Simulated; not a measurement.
# Sb2Tm6Fe, PBE +U: a self-consistent calculation at fixed positions

Program: an electronic-structure code (development build), plane waves with its own PAW datasets. The cell matches entry 1531863 of the Crystallography Open Database, at 0.971 times its volume per atom.

## Input

Lengths are in Å, energies in eV and positions fractional. Keys for the starting density, mixing and convergence are left out.

```yaml
crystal:
  lattice:
    - [7.91760662, 0.0, 0.0]
    - [-3.95880331, 6.85685327, 0.0]
    - [0.0, 0.0, 4.07315664]
  atoms:
    - { symbol: Sb, position: [0.3333, 0.6667, 0.0] }
    - { symbol: Sb, position: [0.6667, 0.3333, 0.0] }
    - { symbol: Tm, position: [0.242, 0.0, 0.0] }
    - { symbol: Tm, position: [0.758, 0.758, 0.0] }
    - { symbol: Tm, position: [0.0, 0.242, 0.0] }
    - { symbol: Tm, position: [0.597, 0.0, 0.5] }
    - { symbol: Tm, position: [0.403, 0.403, 0.5] }
    - { symbol: Tm, position: [0.0, 0.597, 0.5] }
    - { symbol: Fe, position: [0.0, 0.0, 0.5] }
kpoints:
  mp_grid: { grid: [3, 3, 5], shift: [0.0, 0.0, 0.0] }
magnetization:
  spin_polarized: true
scf:
  occupations: { method: fermi_dirac }
hamiltonian:
  pseudopotentials: { kind: paw }
  xc: pbe
  hubbard:
    projectors: all-electron-ortho-atomic
    sites:
      - { species: Fe, l: d, u_eff: 6.29 }
      - { species: Tm, l: f, u_eff: 2.43 }
basis:
  ecutwfc: 420
```

## Result

- Free energy: -94917.0273 eV per cell, -10546.3364 eV per atom (its zero depends on the PAW datasets)
- Energy extrapolated to zero smearing: -94916.8229 eV per cell
- Valence electrons: 184
- k-points at the start of the run: 23 (the crystal's symmetry wasn't imposed)
- Spin: collinear
- Total spin moment of the cell: about 9.3 μB

Electrons near each atom are the smooth valence density's integral over a sphere (radii in Å: Sb 1.40, Tm 1.40, Fe 1.40). The spheres may overlap, only waves up to 11 Å⁻¹ are summed, and the values aren't ionic charges. The spin moments are the program's own, from other spheres that don't overlap.

| Atom | Electrons | Spin moment, μB |
|---|---|---|
| Sb 1 | 13.42 | 0.00 |
| Sb 2 | 13.42 | 0.00 |
| Tm 3 | 21.01 | 1.19 |
| Tm 4 | 21.01 | 1.20 |
| Tm 5 | 21.01 | 1.20 |
| Tm 6 | 20.91 | 1.16 |
| Tm 7 | 20.91 | 1.16 |
| Tm 8 | 20.91 | 1.16 |
| Fe 9 | 15.55 | 2.80 |

Long-wave Fourier components of the smooth valence density, as its integral over the cell times exp(-iG·r), in electrons:

| h k l | d, Å | Re | Im |
|---|---|---|---|
| 0 1 0 | 6.857 | 11.3 | 0.00 |
| 1 0 0 | 6.857 | 11.3 | 0.00 |
| 1 -1 0 | 6.857 | 11.2 | 0.00 |
| 0 0 1 | 4.073 | 8.85 | 0.00 |
| 1 1 0 | 3.959 | -4.61 | 3.37 |
| 1 -2 0 | 3.959 | -4.61 | 3.37 |
| 2 -1 0 | 3.959 | -4.61 | -3.38 |
| 0 1 1 | 3.502 | 7.28 | -0.01 |
| 0 1 -1 | 3.502 | 7.27 | 0.00 |
| 1 0 1 | 3.502 | 7.27 | -0.01 |
| 1 0 -1 | 3.502 | 7.27 | 0.00 |
| 1 -1 1 | 3.502 | 7.26 | -0.01 |
| 1 -1 -1 | 3.502 | 7.27 | 0.01 |
| 0 2 0 | 3.428 | 14.2 | 0.00 |

This state isn't known to be the ground state. An open f shell has many self-consistent states, and a run often ends in a higher one.
